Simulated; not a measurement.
# Cs2Ag6Se4, PBE: a self-consistent calculation at fixed positions

Program: an electronic-structure code (development build), plane waves with its own PAW datasets. The cell is disordered. It was generated, and needn't be a real material.

## Input

Lengths are in Å, energies in eV and positions fractional. Keys for the starting density, mixing and convergence are left out.

```yaml
crystal:
  lattice:
    - [6.231225, 1.244666, -1.266943]
    - [-0.514285, 6.049673, -0.918729]
    - [0.82699, 0.018277, 8.674043]
  atoms:
    - { symbol: Cs, position: [0.251903, 0.172509, 0.046653] }
    - { symbol: Cs, position: [0.684741, 0.791806, 0.7714] }
    - { symbol: Ag, position: [0.69664, 0.049821, 0.298511] }
    - { symbol: Ag, position: [0.463024, 0.671313, 0.176344] }
    - { symbol: Se, position: [0.1221, 0.990387, 0.36053] }
    - { symbol: Se, position: [0.226585, 0.641353, 0.885479] }
    - { symbol: Ag, position: [0.420822, 0.429732, 0.427978] }
    - { symbol: Ag, position: [0.720425, 0.343616, 0.979993] }
    - { symbol: Se, position: [0.067956, 0.47145, 0.583093] }
    - { symbol: Se, position: [0.442341, 0.318727, 0.721685] }
    - { symbol: Ag, position: [0.959334, 0.694676, 0.127654] }
    - { symbol: Ag, position: [0.152833, 0.919051, 0.662805] }
kpoints:
  mp_grid: { grid: [3, 3, 2], shift: [0.5, 0.0, 0.0] }
magnetization:
  spin_polarized: false
scf:
  occupations: { method: fermi_dirac }
  lower_state_search: "off"
hamiltonian:
  pseudopotentials: { kind: paw }
  xc: pbe
basis:
  ecutwfc: 420
```

## Result

- Free energy: -78759.5773 eV per cell, -6563.2981 eV per atom (its zero depends on the PAW datasets)
- Energy extrapolated to zero smearing: -78759.4996 eV per cell
- Valence electrons: 196
- k-points at the start of the run: 10
- Spin: not polarised

Electrons near each atom are the smooth valence density's integral over a sphere (radii in Å: Cs 1.40, Ag 1.40, Se 1.40). The spheres may overlap, only waves up to 11 Å⁻¹ are summed, and the values aren't ionic charges.

| Atom | Electrons |
|---|---|
| Cs 1 | 6.72 |
| Cs 2 | 6.71 |
| Ag 3 | 17.90 |
| Ag 4 | 17.93 |
| Se 5 | 14.83 |
| Se 6 | 14.96 |
| Ag 7 | 17.93 |
| Ag 8 | 17.97 |
| Se 9 | 14.83 |
| Se 10 | 14.93 |
| Ag 11 | 17.94 |
| Ag 12 | 17.91 |

Long-wave Fourier components of the smooth valence density, as the integral over the cell of the density times exp(-iG·r), in electrons:

| h k l | d, Å | Re | Im |
|---|---|---|---|
| 0 0 1 | 8.578 | 1.62 | -10.3 |
| 1 0 0 | 6.395 | -4.73 | -24.9 |
| 0 1 0 | 6.020 | -17.8 | 9.46 |
| 1 0 -1 | 5.345 | -26.0 | 16.5 |
| 0 1 -1 | 5.296 | -25.9 | 29.6 |
| 1 0 1 | 4.934 | 19.0 | 29.8 |
| 1 1 0 | 4.683 | 36.3 | 31.1 |
| 0 1 1 | 4.627 | -3.57 | 0.55 |
| 1 1 -1 | 4.445 | 5.04 | -5.50 |
| 0 0 2 | 4.289 | -12.0 | -7.98 |
| 1 -1 0 | 4.135 | 3.45 | -17.3 |
| 1 1 1 | 3.842 | 1.86 | -12.1 |
| 1 -1 1 | 3.790 | -4.85 | -14.2 |
| 0 1 -2 | 3.756 | -53.8 | -30.4 |

This state isn't known to be the ground state.
